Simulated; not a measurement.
# Li8Cl7O, PBEsol: a self-consistent calculation at fixed positions

Program: an electronic-structure code (development build), plane waves with its own PAW datasets. The cell is a crystal's, with a point defect. It was generated, and needn't be a real material.

## Input

Lengths are in Å, energies in eV and positions fractional. Keys for the starting density, mixing and convergence are left out.

```yaml
crystal:
  lattice:
    - [0.0, 5.17276234, 5.17276234]
    - [5.17276234, 0.0, 5.17276234]
    - [5.17276234, 5.17276234, 0.0]
  atoms:
    - { symbol: Li, position: [0.0, 0.0, 0.0] }
    - { symbol: Li, position: [0.0, 0.0, 0.5] }
    - { symbol: Li, position: [0.0, 0.5, 0.0] }
    - { symbol: Li, position: [0.0, 0.5, 0.5] }
    - { symbol: Li, position: [0.5, 0.0, 0.0] }
    - { symbol: Li, position: [0.5, 0.0, 0.5] }
    - { symbol: Li, position: [0.5, 0.5, 0.0] }
    - { symbol: Li, position: [0.5, 0.5, 0.5] }
    - { symbol: Cl, position: [0.25, 0.25, 0.25] }
    - { symbol: Cl, position: [0.25, 0.25, 0.75] }
    - { symbol: Cl, position: [0.25, 0.75, 0.25] }
    - { symbol: Cl, position: [0.25, 0.75, 0.75] }
    - { symbol: Cl, position: [0.75, 0.25, 0.25] }
    - { symbol: Cl, position: [0.75, 0.25, 0.75] }
    - { symbol: Cl, position: [0.75, 0.75, 0.25] }
    - { symbol: O, position: [0.75, 0.75, 0.75], spin: 1.0 }
kpoints:
  mp_grid: { grid: [3, 3, 3], shift: [0.0, 0.0, 0.0] }
magnetization:
  spin_polarized: true
scf:
  occupations: { method: fermi_dirac, width: 0.0147 }
hamiltonian:
  pseudopotentials: { kind: paw }
  xc: pbesol
basis:
  ecutwfc: 420
```

## Result

- Free energy: -9634.1442 eV per cell, -602.1340 eV per atom (its zero depends on the PAW datasets)
- Energy extrapolated to zero smearing: -9634.1442 eV per cell
- Valence electrons: 79
- k-points at the start of the run: 14 (the crystal's symmetry wasn't imposed)
- Spin: collinear
- Total spin moment of the cell: about 1.0 μB

Electrons near each atom are the smooth valence density's integral over a sphere (radii in Å: Li 1.40, Cl 1.28, O 0.95). The spheres may overlap, only waves up to 11 Å⁻¹ are summed, and the values aren't ionic charges. The spin moments are the program's own, from other spheres that don't overlap.

| Atom | Electrons | Spin moment, μB |
|---|---|---|
| Li 1 | 2.61 | 0.00 |
| Li 2 | 2.56 | 0.00 |
| Li 3 | 2.56 | 0.00 |
| Li 4 | 2.54 | 0.01 |
| Li 5 | 2.54 | 0.01 |
| Li 6 | 2.56 | 0.00 |
| Li 7 | 2.56 | 0.00 |
| Li 8 | 2.61 | 0.00 |
| Cl 9 | 6.24 | 0.00 |
| Cl 10 | 6.23 | 0.01 |
| Cl 11 | 6.23 | 0.01 |
| Cl 12 | 6.24 | 0.00 |
| Cl 13 | 6.24 | 0.00 |
| Cl 14 | 6.23 | 0.01 |
| Cl 15 | 6.23 | 0.01 |
| O 16 | 5.31 | 0.89 |

Long-wave Fourier components of the smooth valence density, as its integral over the cell times exp(-iG·r), in electrons:

| h k l | d, Å | Re | Im |
|---|---|---|---|
| 0 0 1 | 5.973 | 0.00 | -0.29 |
| 0 1 0 | 5.973 | 0.00 | -0.29 |
| 1 0 0 | 5.973 | 0.00 | -0.29 |
| 1 1 1 | 5.973 | 0.00 | 0.29 |
| 0 1 1 | 5.173 | -0.02 | 0.00 |
| 1 0 1 | 5.173 | 0.16 | 0.00 |
| 1 1 0 | 5.173 | 0.16 | 0.00 |
| 0 1 -1 | 3.658 | 0.42 | 0.00 |
| 1 0 -1 | 3.658 | 0.55 | 0.00 |
| 1 1 2 | 3.658 | 0.55 | 0.00 |
| 1 2 1 | 3.658 | 0.55 | 0.00 |
| 1 -1 0 | 3.658 | 0.55 | 0.00 |
| 2 1 1 | 3.658 | 0.42 | 0.00 |
| 0 1 2 | 3.119 | 0.00 | -0.98 |

This state isn't known to be the ground state.
